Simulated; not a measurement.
# O3CoEr, a composed functional: a self-consistent calculation at fixed positions

Program: an electronic-structure code (development build), plane waves with its own PAW datasets. The cell is a known structure type with other elements put in, at an estimated volume. It was generated, and needn't be a real material.

## Input

Lengths are in Å, energies in eV and positions fractional. Keys for the starting density, mixing and convergence are left out.

```yaml
crystal:
  lattice:
    - [3.696802, 0.0, 0.0]
    - [0.0, 3.696802, 0.0]
    - [0.0, 0.0, 3.696802]
  atoms:
    - { symbol: O, position: [0.5, 0.5, 0.0] }
    - { symbol: O, position: [0.0, 0.5, 0.5] }
    - { symbol: O, position: [0.5, 0.0, 0.5] }
    - { symbol: Co, position: [0.5, 0.5, 0.5], spin: 3.0 }
    - { symbol: Er, position: [0.0, 0.0, 0.0], spin: 3.0 }
kpoints:
  mp_grid: { grid: [5, 5, 5], shift: [0, 0, 0] }
magnetization:
  spin_polarized: true
scf:
  occupations: { method: methfessel_paxton, width: 0.2438 }
hamiltonian:
  pseudopotentials: { kind: paw }
  xc:
    exchange: pbe
    correlation: pbe
    exx: { coeff: 0.223, omega: 0.236 }
basis:
  ecutwfc: 420
```

## Result

- Free energy: -18916.7844 eV per cell, -3783.3569 eV per atom (its zero depends on the PAW datasets)
- Energy extrapolated to zero smearing: -18916.7844 eV per cell
- Valence electrons: 57
- k-points at the start of the run: 10
- Spin: collinear
- Total spin moment of the cell: about 3.0 μB

Electrons near each atom are the smooth valence density's integral over a sphere (radii in Å: O 0.95, Co 1.39, Er 1.40). The spheres may overlap, only waves up to 11 Å⁻¹ are summed, and the values aren't ionic charges. The spin moments are the program's own, from other spheres that don't overlap.

| Atom | Electrons | Spin moment, μB |
|---|---|---|
| O 1 | 5.82 | 0.01 |
| O 2 | 5.82 | 0.01 |
| O 3 | 5.82 | 0.01 |
| Co 4 | 18.54 | 0.00 |
| Er 5 | 19.54 | 2.98 |

Long-wave Fourier components of the smooth valence density, as the integral over the cell of the density times exp(-iG·r), in electrons:

| h k l | d, Å | Re | Im |
|---|---|---|---|
| 0 0 1 | 3.697 | -2.52 | 0.00 |
| 0 1 0 | 3.697 | -2.52 | 0.00 |
| 1 0 0 | 3.697 | -2.52 | 0.00 |
| 0 1 1 | 2.614 | 20.4 | 0.00 |
| 0 1 -1 | 2.614 | 20.4 | 0.00 |
| 1 0 1 | 2.614 | 20.4 | 0.00 |
| 1 0 -1 | 2.614 | 20.4 | 0.00 |
| 1 1 0 | 2.614 | 20.4 | 0.00 |
| 1 -1 0 | 2.614 | 20.4 | 0.00 |
| 1 1 1 | 2.134 | 10.8 | 0.00 |
| 1 1 -1 | 2.134 | 10.8 | 0.00 |
| 1 -1 1 | 2.134 | 10.8 | 0.00 |
| 1 -1 -1 | 2.134 | 10.8 | 0.00 |
| 0 0 2 | 1.848 | 26.1 | 0.00 |

This state isn't known to be the ground state. A hybrid can settle in a wrong state on a partly filled d or f shell, so these values are doubtful.
